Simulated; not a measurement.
# DySn3B, PBE: a self-consistent calculation at fixed positions

Program: an electronic-structure code (development build), plane waves with its own PAW datasets. The cell is a crystal's, with a point defect. It was generated, and needn't be a real material.

## Input

Lengths are in Å, energies in eV and positions fractional. Keys for the starting density, mixing and convergence are left out.

```yaml
crystal:
  lattice:
    - [4.750023, 0.017321, 0.066931]
    - [0.017321, 4.787008, -0.051168]
    - [0.066931, -0.051168, 4.821874]
  atoms:
    - { symbol: Dy, position: [0.002008, 0.996453, 0.992903] }
    - { symbol: Sn, position: [0.00987, 0.493764, 0.504613] }
    - { symbol: Sn, position: [0.50289, 0.000909, 0.501216] }
    - { symbol: Sn, position: [0.500393, 0.491068, 0.015601] }
    - { symbol: B, position: [0.68962, 0.733234, 0.729842] }
kpoints:
  mp_grid: { grid: [4, 4, 4], shift: [0.0, 0.5, 0.5] }
magnetization:
  spin_polarized: false
scf:
  occupations: { method: cold, width: 0.2962 }
  lower_state_search: "off"
hamiltonian:
  pseudopotentials: { kind: paw }
  xc: pbe
basis:
  ecutwfc: 420
```

## Result

- Free energy: -28828.1887 eV per cell, -5765.6377 eV per atom (its zero depends on the PAW datasets)
- Energy extrapolated to zero smearing: -28828.1081 eV per cell
- Valence electrons: 65
- k-points at the start of the run: 32
- Spin: not polarised

Electrons near each atom are the smooth valence density's integral over a sphere (radii in Å: Dy 1.40, Sn 1.40, B 1.15). The spheres may overlap, only waves up to 11 Å⁻¹ are summed, and the values aren't ionic charges.

| Atom | Electrons |
|---|---|
| Dy 1 | 18.00 |
| Sn 2 | 12.33 |
| Sn 3 | 12.51 |
| Sn 4 | 12.43 |
| B 5 | 3.35 |

Long-wave Fourier components of the smooth valence density, as its integral over the cell times exp(-iG·r), in electrons:

| h k l | d, Å | Re | Im |
|---|---|---|---|
| 0 0 1 | 4.820 | 4.88 | 2.35 |
| 0 1 0 | 4.786 | 5.01 | 1.53 |
| 1 0 0 | 4.748 | 4.33 | 1.48 |
| 0 1 -1 | 3.433 | 6.69 | -1.15 |
| 1 0 1 | 3.431 | 3.23 | 1.16 |
| 1 1 0 | 3.384 | 3.11 | 0.29 |
| 0 1 1 | 3.360 | 2.93 | 1.17 |
| 1 -1 0 | 3.358 | 6.47 | 0.50 |
| 1 0 -1 | 3.336 | 6.44 | -0.99 |
| 1 -1 1 | 2.801 | 34.3 | -0.89 |
| 1 1 1 | 2.776 | 35.3 | -1.29 |
| 1 1 -1 | 2.763 | 34.0 | 1.97 |
| 1 -1 -1 | 2.711 | 34.1 | -2.57 |
| 0 0 2 | 2.410 | 29.1 | -1.05 |

This state isn't known to be the ground state.
